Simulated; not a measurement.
# CaV, r2SCAN +U: a self-consistent calculation at fixed positions

Program: an electronic-structure code (development build), plane waves with its own PAW datasets. The cell is a known structure type with other elements put in, at an estimated volume. It was generated, and needn't be a real material.

## Input

Lengths are in Å, energies in eV and positions fractional. Keys for the starting density, mixing and convergence are left out.

```yaml
crystal:
  lattice:
    - [0.0, 2.725017, 2.725017]
    - [2.725017, 0.0, 2.725017]
    - [2.725017, 2.725017, 0.0]
  atoms:
    - { symbol: Ca, position: [0.0, 0.0, 0.0] }
    - { symbol: V, position: [0.5, 0.5, 0.5] }
kpoints:
  mp_grid: { grid: [6, 6, 6], shift: [0.0, 0.0, 0.0] }
magnetization:
  spin_polarized: false
scf:
  occupations: { method: gaussian, width: 0.07 }
  lower_state_search: "off"
hamiltonian:
  pseudopotentials: { kind: paw }
  xc: r2scan
  hubbard:
    projectors: all-electron-ortho-atomic
    sites: [{ species: V, l: d, u_eff: 3.58 }]
basis:
  ecutwfc: 500
```

## Result

- Free energy: -4730.9820 eV per cell, -2365.4910 eV per atom (its zero depends on the PAW datasets)
- Energy extrapolated to zero smearing: -4730.9780 eV per cell
- Valence electrons: 23
- k-points at the start of the run: 16
- Spin: not polarised

Electrons near each atom are the smooth valence density's integral over a sphere (radii in Å: Ca 1.40, V 1.40). The spheres may overlap, only waves up to 11 Å⁻¹ are summed, and the values aren't ionic charges.

| Atom | Electrons |
|---|---|
| Ca 1 | 8.89 |
| V 2 | 12.13 |

Eigenvalues of the Hubbard occupation matrices (for one spin):

- V 2 3d: 0.11 0.11 0.11 0.93 0.93

Long-wave Fourier components of the smooth valence density, as its integral over the cell times exp(-iG·r), in electrons:

| h k l | d, Å | Re | Im |
|---|---|---|---|
| 0 0 1 | 3.147 | -2.80 | 0.00 |
| 0 1 0 | 3.147 | -2.80 | 0.00 |
| 1 0 0 | 3.147 | -2.80 | 0.00 |
| 1 1 1 | 3.147 | -2.80 | 0.00 |
| 0 1 1 | 2.725 | 13.0 | 0.00 |
| 1 0 1 | 2.725 | 13.0 | 0.00 |
| 1 1 0 | 2.725 | 13.0 | 0.00 |
| 0 1 -1 | 1.927 | 9.00 | 0.00 |
| 1 0 -1 | 1.927 | 9.00 | 0.00 |
| 1 1 2 | 1.927 | 9.00 | 0.00 |
| 1 2 1 | 1.927 | 9.00 | 0.00 |
| 1 -1 0 | 1.927 | 9.00 | 0.00 |
| 2 1 1 | 1.927 | 9.00 | 0.00 |
| 0 1 2 | 1.643 | -2.04 | 0.00 |

A later search on this cell and these settings reached a lower state, so the state above isn't the ground state.
